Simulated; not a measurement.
# C4O8, PBE: a self-consistent calculation at fixed positions

Program: an electronic-structure code (development build), plane waves with its own PAW datasets. The cell is strained, with displaced atoms. It was generated, and needn't be a real material.

## Input

Lengths are in Å, energies in eV and positions fractional. Keys for the starting density, mixing and convergence are left out.

```yaml
crystal:
  lattice:
    - [5.81291792, -0.00815163, 0.0389691]
    - [-0.00815163, 5.68515927, 0.02047385]
    - [0.0389691, 0.02047385, 5.7796689]
  atoms:
    - { symbol: C, position: [0.01780016, 0.01058995, 0.01771012] }
    - { symbol: C, position: [0.48623514, 0.97941657, 0.49516688] }
    - { symbol: C, position: [0.50878025, 0.49895115, 0.98827491] }
    - { symbol: C, position: [0.99766846, 0.50702977, 0.50124989] }
    - { symbol: O, position: [0.12128882, 0.11983668, 0.12221781] }
    - { symbol: O, position: [0.36693777, 0.87587081, 0.6032922] }
    - { symbol: O, position: [0.59843204, 0.38760204, 0.91082655] }
    - { symbol: O, position: [0.88886272, 0.62650712, 0.37009576] }
    - { symbol: O, position: [0.89359583, 0.87834988, 0.86547269] }
    - { symbol: O, position: [0.60485846, 0.0990943, 0.38764341] }
    - { symbol: O, position: [0.39981757, 0.60101086, 0.11475214] }
    - { symbol: O, position: [0.11848979, 0.36530741, 0.6036361] }
kpoints:
  mp_grid: { grid: [3, 3, 3], shift: [0.5, 0.5, 0.0] }
magnetization:
  spin_polarized: false
scf:
  occupations: { method: gaussian, width: 0.035 }
  lower_state_search: "off"
hamiltonian:
  pseudopotentials: { kind: paw }
  xc: pbe
basis:
  ecutwfc: 420
```

## Result

- Free energy: -5532.0864 eV per cell, -461.0072 eV per atom (its zero depends on the PAW datasets)
- Energy extrapolated to zero smearing: -5532.0864 eV per cell
- Valence electrons: 64
- k-points at the start of the run: 14
- Spin: not polarised

Electrons near each atom are the smooth valence density's integral over a sphere (radii in Å: C 1.06, O 0.95). The spheres may overlap, only waves up to 11 Å⁻¹ are summed, and the values aren't ionic charges.

| Atom | Electrons |
|---|---|
| C 1 | 5.70 |
| C 2 | 6.51 |
| C 3 | 7.62 |
| C 4 | 5.49 |
| O 5 | 6.18 |
| O 6 | 6.15 |
| O 7 | 6.54 |
| O 8 | 5.90 |
| O 9 | 5.65 |
| O 10 | 6.06 |
| O 11 | 6.13 |
| O 12 | 5.87 |

Long-wave Fourier components of the smooth valence density, as its integral over the cell times exp(-iG·r), in electrons:

| h k l | d, Å | Re | Im |
|---|---|---|---|
| 1 0 0 | 5.812 | -0.49 | -1.74 |
| 0 0 1 | 5.779 | -0.31 | -1.54 |
| 0 1 0 | 5.685 | 0.21 | 0.63 |
| 1 0 1 | 4.126 | -0.91 | 1.71 |
| 1 0 -1 | 4.071 | -1.61 | 0.32 |
| 1 -1 0 | 4.070 | 2.42 | -0.91 |
| 0 1 1 | 4.067 | -2.69 | -0.85 |
| 1 1 0 | 4.058 | 0.00 | -0.76 |
| 0 1 -1 | 4.038 | -1.89 | -1.66 |
| 1 1 1 | 3.344 | 24.2 | 1.69 |
| 1 -1 1 | 3.334 | 24.7 | -1.08 |
| 1 -1 -1 | 3.321 | 25.0 | -1.80 |
| 1 1 -1 | 3.299 | 25.2 | -0.91 |
| 2 0 0 | 2.906 | 13.5 | -0.31 |

This state isn't known to be the ground state.
